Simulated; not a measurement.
# Zn2Fe4O8, r2SCAN: a self-consistent calculation at fixed positions

Program: an electronic-structure code (development build), plane waves with its own PAW datasets. The cell is a known structure type with other elements put in, then strained and with its atoms displaced. It was generated, and needn't be a real material.

## Input

Lengths are in Å, energies in eV and positions fractional. Keys for the starting density, mixing and convergence are left out.

```yaml
crystal:
  lattice:
    - [0.019847, 4.200377, 4.285885]
    - [4.355484, 0.040734, 4.264998]
    - [4.303413, 4.127418, 0.092806]
  atoms:
    - { symbol: Zn, position: [0.965606, 0.004129, 0.019369] }
    - { symbol: Zn, position: [0.250865, 0.247588, 0.272374] }
    - { symbol: Fe, position: [0.589391, 0.618181, 0.656129] }
    - { symbol: Fe, position: [0.128987, 0.616812, 0.643992] }
    - { symbol: Fe, position: [0.629494, 0.593344, 0.11671] }
    - { symbol: Fe, position: [0.626103, 0.128365, 0.623267] }
    - { symbol: O, position: [0.350634, 0.382555, 0.353846] }
    - { symbol: O, position: [0.359397, 0.88171, 0.870752] }
    - { symbol: O, position: [0.358501, 0.393464, 0.836652] }
    - { symbol: O, position: [0.867483, 0.38692, 0.884868] }
    - { symbol: O, position: [0.871015, 0.359456, 0.374341] }
    - { symbol: O, position: [0.874953, 0.8874, 0.8538] }
    - { symbol: O, position: [0.372651, 0.881044, 0.36677] }
    - { symbol: O, position: [0.884718, 0.9056, 0.35592] }
kpoints:
  mp_grid: { grid: [4, 4, 4], shift: [0.0, 0.5, 0.5] }
magnetization:
  spin_polarized: false
scf:
  occupations: { method: gaussian, width: 0.0876 }
  lower_state_search: "off"
hamiltonian:
  pseudopotentials: { kind: paw }
  xc: r2scan
basis:
  ecutwfc: 500
```

## Result

- Free energy: -29133.3592 eV per cell, -2080.9542 eV per atom (its zero depends on the PAW datasets)
- Energy extrapolated to zero smearing: -29133.3053 eV per cell
- Valence electrons: 136
- k-points at the start of the run: 32
- Spin: not polarised

Electrons near each atom are the smooth valence density's integral over a sphere (radii in Å: Zn 1.40, Fe 1.40, O 0.95). The spheres may overlap, only waves up to 11 Å⁻¹ are summed, and the values aren't ionic charges.

| Atom | Electrons |
|---|---|
| Zn 1 | 13.01 |
| Zn 2 | 13.21 |
| Fe 3 | 15.55 |
| Fe 4 | 16.01 |
| Fe 5 | 15.69 |
| Fe 6 | 15.68 |
| O 7 | 5.82 |
| O 8 | 5.61 |
| O 9 | 5.74 |
| O 10 | 5.69 |
| O 11 | 5.64 |
| O 12 | 5.66 |
| O 13 | 5.64 |
| O 14 | 5.75 |

Long-wave Fourier components of the smooth valence density, as the integral over the cell of the density times exp(-iG·r), in electrons:

| h k l | d, Å | Re | Im |
|---|---|---|---|
| 1 1 1 | 4.942 | -8.61 | -10.1 |
| 1 0 0 | 4.913 | -9.88 | 7.83 |
| 0 1 0 | 4.877 | -11.0 | 4.96 |
| 0 0 1 | 4.799 | -7.30 | 11.1 |
| 0 1 1 | 4.319 | -7.66 | -0.39 |
| 1 1 0 | 4.227 | 7.45 | 2.24 |
| 1 0 1 | 4.142 | 2.47 | 2.24 |
| 1 2 1 | 3.047 | 15.5 | 2.99 |
| 1 -1 0 | 3.002 | 15.9 | 3.75 |
| 2 1 1 | 3.000 | 16.8 | -1.72 |
| 1 0 -1 | 2.996 | 15.3 | 9.01 |
| 1 1 2 | 2.978 | 17.2 | -10.5 |
| 0 1 -1 | 2.919 | 16.3 | 7.11 |
| 1 2 2 | 2.602 | 20.8 | -15.9 |

This state isn't known to be the ground state. Spin polarisation was switched off, and a magnetic state may lie much lower.
